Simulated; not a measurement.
# Sc2Ni2, PBEsol: a self-consistent calculation at fixed positions

Program: an electronic-structure code (development build), plane waves with its own PAW datasets. The cell is a known structure type with other elements put in, at an estimated volume. It was generated, and needn't be a real material.

## Input

Lengths are in Å, energies in eV and positions fractional. Keys for the starting density, mixing and convergence are left out.

```yaml
crystal:
  lattice:
    - [3.14347003, 0.0, 3.14347003]
    - [0.0, 3.14347003, 0.0]
    - [3.14347003, 0.0, -3.14347003]
  atoms:
    - { symbol: Sc, position: [0.0, 0.5, 0.5] }
    - { symbol: Sc, position: [0.5, 0.5, 0.0] }
    - { symbol: Ni, position: [0.0, 0.0, 0.0], spin: 2, spin_axis: [-0.39825, 0.91203, -0.098] }
    - { symbol: Ni, position: [0.5, 0.0, 0.5], spin: 2, spin_axis: [-0.49334, 0.8693, 0.03055] }
kpoints:
  mp_grid: { grid: [4, 6, 4], shift: [0.0, 0.5, 0.0] }
magnetization:
  noncollinear: true
  spin_orbit: false
scf:
  occupations: { method: fermi_dirac }
hamiltonian:
  pseudopotentials: { kind: paw }
  xc: pbesol
basis:
  ecutwfc: 420
```

## Result

- Free energy: -15834.7195 eV per cell, -3958.6799 eV per atom (its zero depends on the PAW datasets)
- Energy extrapolated to zero smearing: -15834.6672 eV per cell
- Valence electrons: 58
- k-points at the start of the run: 18
- Spin: spinor wavefunctions, with every site's spin moment under 0.01 μB

Electrons near each atom are the smooth valence density's integral over a sphere (radii in Å: Sc 1.40, Ni 1.38). The spheres may overlap, only waves up to 11 Å⁻¹ are summed, and the values aren't ionic charges.

| Atom | Electrons |
|---|---|
| Sc 1 | 9.71 |
| Sc 2 | 9.71 |
| Ni 3 | 17.74 |
| Ni 4 | 17.74 |

Long-wave Fourier components of the smooth valence density, as its integral over the cell times exp(-iG·r), in electrons:

| h k l | d, Å | Re | Im |
|---|---|---|---|
| 0 1 0 | 3.143 | 14.7 | 0.00 |
| 1 0 1 | 3.143 | 14.8 | 0.00 |
| 1 0 -1 | 3.143 | 14.8 | 0.00 |
| 0 0 2 | 2.223 | 32.0 | 0.00 |
| 1 1 1 | 2.223 | 32.0 | 0.00 |
| 1 1 -1 | 2.223 | 32.0 | 0.00 |
| 1 -1 1 | 2.223 | 32.0 | 0.00 |
| 1 -1 -1 | 2.223 | 32.0 | 0.00 |
| 2 0 0 | 2.223 | 32.0 | 0.00 |
| 0 1 2 | 1.815 | 12.0 | 0.00 |
| 0 1 -2 | 1.815 | 12.0 | 0.00 |
| 2 1 0 | 1.815 | 12.0 | 0.00 |
| 2 -1 0 | 1.815 | 12.0 | 0.00 |
| 0 2 0 | 1.572 | 21.8 | 0.00 |

This state isn't known to be the ground state.
